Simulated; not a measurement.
# BrTbO4In2, PBE: a self-consistent calculation at fixed positions

Program: an electronic-structure code (development build), plane waves with its own PAW datasets. The cell is a known structure type with other elements put in, at an estimated volume. It was generated, and needn't be a real material.

## Input

Lengths are in Å, energies in eV and positions fractional. Keys for the starting density, mixing and convergence are left out.

```yaml
crystal:
  lattice:
    - [3.79025085, 0.0, 0.0]
    - [0.0, 3.79025085, 0.0]
    - [0.0, 0.0, 8.96020061]
  atoms:
    - { symbol: Br, position: [0.0, 0.0, 0.5] }
    - { symbol: Tb, position: [0.0, 0.0, 0.0] }
    - { symbol: O, position: [0.5, 0.0, 0.85] }
    - { symbol: O, position: [0.0, 0.5, 0.85] }
    - { symbol: O, position: [0.5, 0.0, 0.15] }
    - { symbol: O, position: [0.0, 0.5, 0.15] }
    - { symbol: In, position: [0.5, 0.5, 0.728] }
    - { symbol: In, position: [0.5, 0.5, 0.272] }
kpoints:
  mp_grid: { grid: [5, 5, 2], shift: [0.0, 0.0, 0.0] }
magnetization:
  spin_polarized: true
  magnetic_field: 111.05
scf:
  occupations: { method: fermi_dirac, width: 0.0174 }
hamiltonian:
  pseudopotentials: { kind: paw }
  xc: pbe
total_charge: 1
basis:
  ecutwfc: 420
```

## Result

- Free energy: -26205.7084 eV per cell, -3275.7136 eV per atom (its zero depends on the PAW datasets)
- Energy extrapolated to zero smearing: -26205.7075 eV per cell
- Valence electrons: 75
- k-points at the start of the run: 26 (the crystal's symmetry wasn't imposed)
- Spin: collinear
- Total spin moment of the cell: about 7.0 μB

Electrons near each atom are the smooth valence density's integral over a sphere (radii in Å: Br 1.40, Tb 1.40, O 0.95, In 1.40). The spheres may overlap, only waves up to 11 Å⁻¹ are summed, and the values aren't ionic charges. The spin moments are the program's own, from other spheres that don't overlap.

| Atom | Electrons | Spin moment, μB |
|---|---|---|
| Br 1 | 5.91 | 0.01 |
| Tb 2 | 16.71 | 6.26 |
| O 3 | 5.63 | 0.16 |
| O 4 | 5.63 | 0.16 |
| O 5 | 5.63 | 0.16 |
| O 6 | 5.63 | 0.16 |
| In 7 | 11.29 | 0.00 |
| In 8 | 11.29 | 0.00 |

Long-wave Fourier components of the smooth valence density, as its integral over the cell times exp(-iG·r), in electrons:

| h k l | d, Å | Re | Im |
|---|---|---|---|
| 0 0 1 | 8.960 | 21.8 | 0.00 |
| 0 0 2 | 4.480 | -6.22 | 0.00 |
| 0 1 0 | 3.790 | -0.21 | 0.00 |
| 1 0 0 | 3.790 | -0.21 | 0.00 |
| 0 1 1 | 3.491 | 11.3 | 0.00 |
| 0 1 -1 | 3.491 | 11.3 | 0.00 |
| 1 0 1 | 3.491 | 11.3 | 0.00 |
| 1 0 -1 | 3.491 | 11.3 | 0.00 |
| 0 0 3 | 2.987 | -2.65 | 0.00 |
| 0 1 2 | 2.894 | 27.7 | 0.00 |
| 0 1 -2 | 2.894 | 27.7 | 0.00 |
| 1 0 2 | 2.894 | 27.7 | 0.00 |
| 1 0 -2 | 2.894 | 27.7 | 0.00 |
| 1 1 0 | 2.680 | 9.45 | 0.00 |

This state isn't known to be the ground state. An open f shell has many self-consistent states, and a run often ends in a higher one.
